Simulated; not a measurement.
# SrO6GeTe, PBE: a self-consistent calculation at fixed positions

Program: an electronic-structure code (development build), plane waves with its own PAW datasets. The cell is strained, with displaced atoms. It was generated, and needn't be a real material.

## Input

Lengths are in Å, energies in eV and positions fractional. Keys for the starting density, mixing and convergence are left out.

```yaml
crystal:
  lattice:
    - [2.638565, 4.547697, -0.049214]
    - [-2.544495, 4.493385, -0.034288]
    - [-0.015923, -0.05143, 5.477114]
  atoms:
    - { symbol: Sr, position: [0.985541, 0.00271, 0.992096] }
    - { symbol: O, position: [0.385763, 0.588642, 0.326868] }
    - { symbol: O, position: [0.952521, 0.384013, 0.2902] }
    - { symbol: O, position: [0.59584, 0.023059, 0.312347] }
    - { symbol: O, position: [0.997718, 0.604402, 0.669061] }
    - { symbol: O, position: [0.610377, 0.393246, 0.711524] }
    - { symbol: O, position: [0.349481, 0.018026, 0.698788] }
    - { symbol: Ge, position: [0.692223, 0.677567, 0.492383] }
    - { symbol: Te, position: [0.369723, 0.322344, 0.490867] }
kpoints:
  mp_grid: { grid: [4, 4, 4], shift: [0.5, 0.5, 0.0] }
magnetization:
  spin_polarized: false
scf:
  occupations: { method: fermi_dirac }
  lower_state_search: "off"
hamiltonian:
  pseudopotentials: { kind: paw }
  xc: pbe
basis:
  ecutwfc: 420
```

## Result

- Free energy: -18221.7610 eV per cell, -2024.6401 eV per atom (its zero depends on the PAW datasets)
- Energy extrapolated to zero smearing: -18221.7610 eV per cell
- Valence electrons: 76
- k-points at the start of the run: 32
- Spin: not polarised

Electrons near each atom are the smooth valence density's integral over a sphere (radii in Å: Sr 1.40, O 0.95, Ge 1.40, Te 1.40). The spheres may overlap, only waves up to 11 Å⁻¹ are summed, and the values aren't ionic charges.

| Atom | Electrons |
|---|---|
| Sr 1 | 7.99 |
| O 2 | 5.95 |
| O 3 | 5.69 |
| O 4 | 5.97 |
| O 5 | 5.83 |
| O 6 | 5.75 |
| O 7 | 5.66 |
| Ge 8 | 14.35 |
| Te 9 | 16.06 |

Long-wave Fourier components of the smooth valence density, as the integral over the cell of the density times exp(-iG·r), in electrons:

| h k l | d, Å | Re | Im |
|---|---|---|---|
| 0 0 1 | 5.476 | -29.3 | -0.79 |
| 1 0 0 | 4.537 | -10.6 | 2.74 |
| 1 1 0 | 4.519 | -9.19 | 2.29 |
| 0 1 0 | 4.456 | -9.95 | -2.85 |
| 1 0 -1 | 3.518 | 15.8 | -2.14 |
| 1 1 -1 | 3.518 | 16.8 | -3.02 |
| 1 0 1 | 3.470 | 19.1 | 0.15 |
| 0 1 -1 | 3.464 | 17.3 | -1.81 |
| 1 1 1 | 3.454 | 18.2 | -2.00 |
| 0 1 1 | 3.449 | 15.7 | 0.27 |
| 0 0 2 | 2.738 | 3.11 | 2.66 |
| 2 1 0 | 2.628 | 9.60 | -7.90 |
| 1 -1 0 | 2.591 | 9.66 | -5.42 |
| 1 2 0 | 2.581 | 7.86 | -3.35 |

This state isn't known to be the ground state.
